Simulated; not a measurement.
# K2Tm2S4, PBE: a self-consistent calculation at fixed positions

Program: an electronic-structure code (development build), plane waves with its own PAW datasets. The cell is strained, with displaced atoms. It was generated, and needn't be a real material.

## Input

Lengths are in Å, energies in eV and positions fractional. Keys for the starting density, mixing and convergence are left out.

```yaml
crystal:
  lattice:
    - [5.915606, 3.445921, 0.009229]
    - [-1.982849, 3.46494, -0.001511]
    - [0.015323, -2.304308, 7.168595]
  atoms:
    - { symbol: K, position: [0.013119, 0.09268, 0.023058] }
    - { symbol: K, position: [0.534505, 0.412036, 0.981596] }
    - { symbol: Tm, position: [0.212158, 0.725492, 0.527805], spin: 2.0 }
    - { symbol: Tm, position: [0.763618, 0.282829, 0.526303], spin: 2.0 }
    - { symbol: S, position: [0.127814, 0.335445, 0.729429] }
    - { symbol: S, position: [0.637224, 0.823464, 0.744052] }
    - { symbol: S, position: [0.342564, 0.175784, 0.297177] }
    - { symbol: S, position: [0.885843, 0.666813, 0.293939] }
kpoints:
  mp_grid: { grid: [3, 5, 3], shift: [0.5, 0.0, 0.0] }
magnetization:
  spin_polarized: true
scf:
  occupations: { method: gaussian, width: 0.0169 }
hamiltonian:
  pseudopotentials: { kind: paw }
  xc: pbe
basis:
  ecutwfc: 420
```

## Result

- Free energy: -32518.9457 eV per cell, -4064.8682 eV per atom (its zero depends on the PAW datasets)
- Energy extrapolated to zero smearing: -32518.9457 eV per cell
- Valence electrons: 88
- k-points at the start of the run: 23
- Spin: collinear
- Total spin moment of the cell: about 4.0 μB

Electrons near each atom are the smooth valence density's integral over a sphere (radii in Å: K 1.40, Tm 1.40, S 1.32). The spheres may overlap, only waves up to 11 Å⁻¹ are summed, and the values aren't ionic charges. The spin moments are the program's own, from other spheres that don't overlap.

| Atom | Electrons | Spin moment, μB |
|---|---|---|
| K 1 | 7.95 | 0.01 |
| K 2 | 7.93 | 0.00 |
| Tm 3 | 20.84 | 1.70 |
| Tm 4 | 20.73 | 1.67 |
| S 5 | 5.49 | 0.07 |
| S 6 | 5.41 | 0.07 |
| S 7 | 5.29 | 0.20 |
| S 8 | 5.40 | 0.08 |

Long-wave Fourier components of the smooth valence density, as its integral over the cell times exp(-iG·r), in electrons:

| h k l | d, Å | Re | Im |
|---|---|---|---|
| 0 0 1 | 7.169 | -29.7 | 7.23 |
| 1 0 0 | 6.764 | 8.12 | 0.80 |
| 1 0 -1 | 5.350 | -5.42 | 2.63 |
| 1 0 1 | 4.579 | -7.52 | -0.40 |
| 0 1 -1 | 3.847 | 6.91 | -3.84 |
| 0 1 0 | 3.845 | -6.92 | -6.33 |
| 0 0 2 | 3.585 | 30.8 | -9.15 |
| 1 1 -1 | 3.416 | -21.0 | -8.45 |
| 1 -1 0 | 3.393 | -19.8 | -4.44 |
| 1 0 -2 | 3.392 | 5.03 | 6.19 |
| 2 0 0 | 3.382 | -22.1 | -8.38 |
| 1 1 0 | 3.295 | 28.3 | -0.13 |
| 1 -1 1 | 3.276 | 30.1 | -2.54 |
| 2 0 -1 | 3.259 | 28.0 | 5.58 |

This state isn't known to be the ground state. An open f shell has many self-consistent states, and a run often ends in a higher one.
